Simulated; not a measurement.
# Be2In4O8, LDA: a self-consistent calculation at fixed positions

Program: an electronic-structure code (development build), plane waves with its own PAW datasets. The cell is a known structure type with other elements put in, then strained and with its atoms displaced. It was generated, and needn't be a real material.

## Input

Lengths are in Å, energies in eV and positions fractional. Keys for the starting density, mixing and convergence are left out.

```yaml
crystal:
  lattice:
    - [0.131885, 4.45155, 4.54148]
    - [4.611488, 0.160604, 4.512761]
    - [4.673441, 4.484784, 0.098651]
  atoms:
    - { symbol: Be, position: [0.968712, 0.049158, 0.945738] }
    - { symbol: Be, position: [0.253111, 0.259453, 0.217901] }
    - { symbol: In, position: [0.586524, 0.615201, 0.620421] }
    - { symbol: In, position: [0.080369, 0.644587, 0.650029] }
    - { symbol: In, position: [0.598011, 0.643028, 0.138543] }
    - { symbol: In, position: [0.627517, 0.159914, 0.599433] }
    - { symbol: O, position: [0.355911, 0.362201, 0.388376] }
    - { symbol: O, position: [0.330959, 0.877176, 0.928369] }
    - { symbol: O, position: [0.384782, 0.381577, 0.883314] }
    - { symbol: O, position: [0.884031, 0.370443, 0.878022] }
    - { symbol: O, position: [0.868211, 0.363864, 0.37556] }
    - { symbol: O, position: [0.867154, 0.875883, 0.866428] }
    - { symbol: O, position: [0.362527, 0.865365, 0.375646] }
    - { symbol: O, position: [0.880975, 0.857495, 0.369243] }
kpoints:
  mp_grid: { grid: [4, 4, 4], shift: [0.0, 0.0, 0.0] }
magnetization:
  spin_polarized: false
scf:
  occupations: { method: tetrahedron }
  lower_state_search: "off"
hamiltonian:
  pseudopotentials: { kind: paw }
  xc: lda
basis:
  ecutwfc: 420
```

## Result

- Free energy: -26446.4755 eV per cell, -1889.0340 eV per atom (its zero depends on the PAW datasets)
- Valence electrons: 104
- k-points at the start of the run: 36
- Spin: not polarised

Electrons near each atom are the smooth valence density's integral over a sphere (radii in Å: Be 1.31, In 1.40, O 0.95). The spheres may overlap, only waves up to 11 Å⁻¹ are summed, and the values aren't ionic charges.

| Atom | Electrons |
|---|---|
| Be 1 | 2.12 |
| Be 2 | 1.90 |
| In 3 | 11.72 |
| In 4 | 11.70 |
| In 5 | 11.65 |
| In 6 | 11.69 |
| O 7 | 5.53 |
| O 8 | 5.53 |
| O 9 | 5.69 |
| O 10 | 5.62 |
| O 11 | 5.65 |
| O 12 | 5.64 |
| O 13 | 5.65 |
| O 14 | 5.50 |

Long-wave Fourier components of the smooth valence density, as its integral over the cell times exp(-iG·r), in electrons:

| h k l | d, Å | Re | Im |
|---|---|---|---|
| 1 1 1 | 5.322 | -17.4 | -11.2 |
| 0 0 1 | 5.168 | -13.1 | 11.5 |
| 1 0 0 | 5.120 | -12.5 | 11.3 |
| 0 1 0 | 5.072 | -13.9 | 12.9 |
| 0 1 1 | 4.573 | 2.62 | -0.13 |
| 1 1 0 | 4.476 | 5.64 | 0.15 |
| 1 0 1 | 4.383 | 0.45 | 0.52 |
| 1 1 2 | 3.235 | 0.96 | -3.72 |
| 1 2 1 | 3.222 | 1.49 | -4.56 |
| 2 1 1 | 3.177 | 2.33 | -9.46 |
| 1 0 -1 | 3.176 | 2.23 | -6.63 |
| 1 -1 0 | 3.099 | 1.17 | -2.08 |
| 0 1 -1 | 3.088 | 0.88 | 4.50 |
| 1 2 2 | 2.794 | 14.0 | -11.1 |

This state isn't known to be the ground state.
